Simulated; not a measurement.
# LuAl8Fe4, PBE: a self-consistent calculation at fixed positions

Program: an electronic-structure code (development build), plane waves with its own PAW datasets. The cell is strained, with displaced atoms. It was generated, and needn't be a real material.

## Input

Lengths are in Å, energies in eV and positions fractional. Keys for the starting density, mixing and convergence are left out.

```yaml
crystal:
  lattice:
    - [0.013941, -0.005202, 5.025502]
    - [4.321458, -4.335109, 2.529309]
    - [4.313081, 4.340674, -2.505192]
  atoms:
    - { symbol: Lu, position: [0.981406, 0.019094, 0.023946] }
    - { symbol: Al, position: [0.475235, 0.778919, 0.777483] }
    - { symbol: Al, position: [0.296805, 0.239036, 0.793379] }
    - { symbol: Al, position: [0.452823, 0.253293, 0.21094] }
    - { symbol: Al, position: [0.717563, 0.772925, 0.223156] }
    - { symbol: Al, position: [0.966468, 0.373357, 0.345209] }
    - { symbol: Al, position: [0.398594, 0.673242, 0.381991] }
    - { symbol: Al, position: [0.993028, 0.705705, 0.67544] }
    - { symbol: Al, position: [0.662347, 0.334966, 0.678726] }
    - { symbol: Fe, position: [0.528167, 0.945032, 0.5422] }
    - { symbol: Fe, position: [0.480407, 0.50458, 0.9883] }
    - { symbol: Fe, position: [0.991985, 0.971442, 0.466472] }
    - { symbol: Fe, position: [0.048221, 0.489052, 0.014716] }
kpoints:
  mp_grid: { grid: [4, 3, 3], shift: [0.0, 0.5, 0.0] }
magnetization:
  spin_polarized: false
scf:
  occupations: { method: fermi_dirac }
  lower_state_search: "off"
hamiltonian:
  pseudopotentials: { kind: paw }
  xc: pbe
basis:
  ecutwfc: 420
```

## Result

- Free energy: -36955.8320 eV per cell, -2842.7563 eV per atom (its zero depends on the PAW datasets)
- Energy extrapolated to zero smearing: -36955.6073 eV per cell
- Valence electrons: 113
- k-points at the start of the run: 19
- Spin: not polarised

Electrons near each atom are the smooth valence density's integral over a sphere (radii in Å: Lu 1.40, Al 1.40, Fe 1.40). The spheres may overlap, only waves up to 11 Å⁻¹ are summed, and the values aren't ionic charges.

| Atom | Electrons |
|---|---|
| Lu 1 | 22.96 |
| Al 2 | 2.72 |
| Al 3 | 2.55 |
| Al 4 | 2.65 |
| Al 5 | 2.55 |
| Al 6 | 2.23 |
| Al 7 | 2.65 |
| Al 8 | 2.65 |
| Al 9 | 2.24 |
| Fe 10 | 16.32 |
| Fe 11 | 16.23 |
| Fe 12 | 16.03 |
| Fe 13 | 16.16 |

Long-wave Fourier components of the smooth valence density, as its integral over the cell times exp(-iG·r), in electrons:

| h k l | d, Å | Re | Im |
|---|---|---|---|
| 0 0 1 | 6.122 | 20.1 | -2.26 |
| 0 1 0 | 6.114 | 18.0 | 4.90 |
| 1 1 0 | 4.354 | 18.9 | 4.94 |
| 1 1 -1 | 4.352 | 17.8 | 10.3 |
| 1 0 0 | 4.344 | 17.4 | -0.12 |
| 0 1 -1 | 4.335 | -29.4 | -8.82 |
| 1 0 -1 | 4.333 | 17.5 | 4.87 |
| 0 1 1 | 4.317 | -32.0 | -12.4 |
| 1 2 -1 | 3.074 | 14.2 | 5.85 |
| 1 2 0 | 3.071 | 18.0 | -5.58 |
| 1 1 1 | 3.071 | 17.9 | -2.32 |
| 1 0 1 | 3.070 | 16.0 | -15.7 |
| 1 1 -2 | 3.068 | 18.7 | -4.88 |
| 0 0 2 | 3.061 | 57.1 | -6.53 |

This state isn't known to be the ground state.
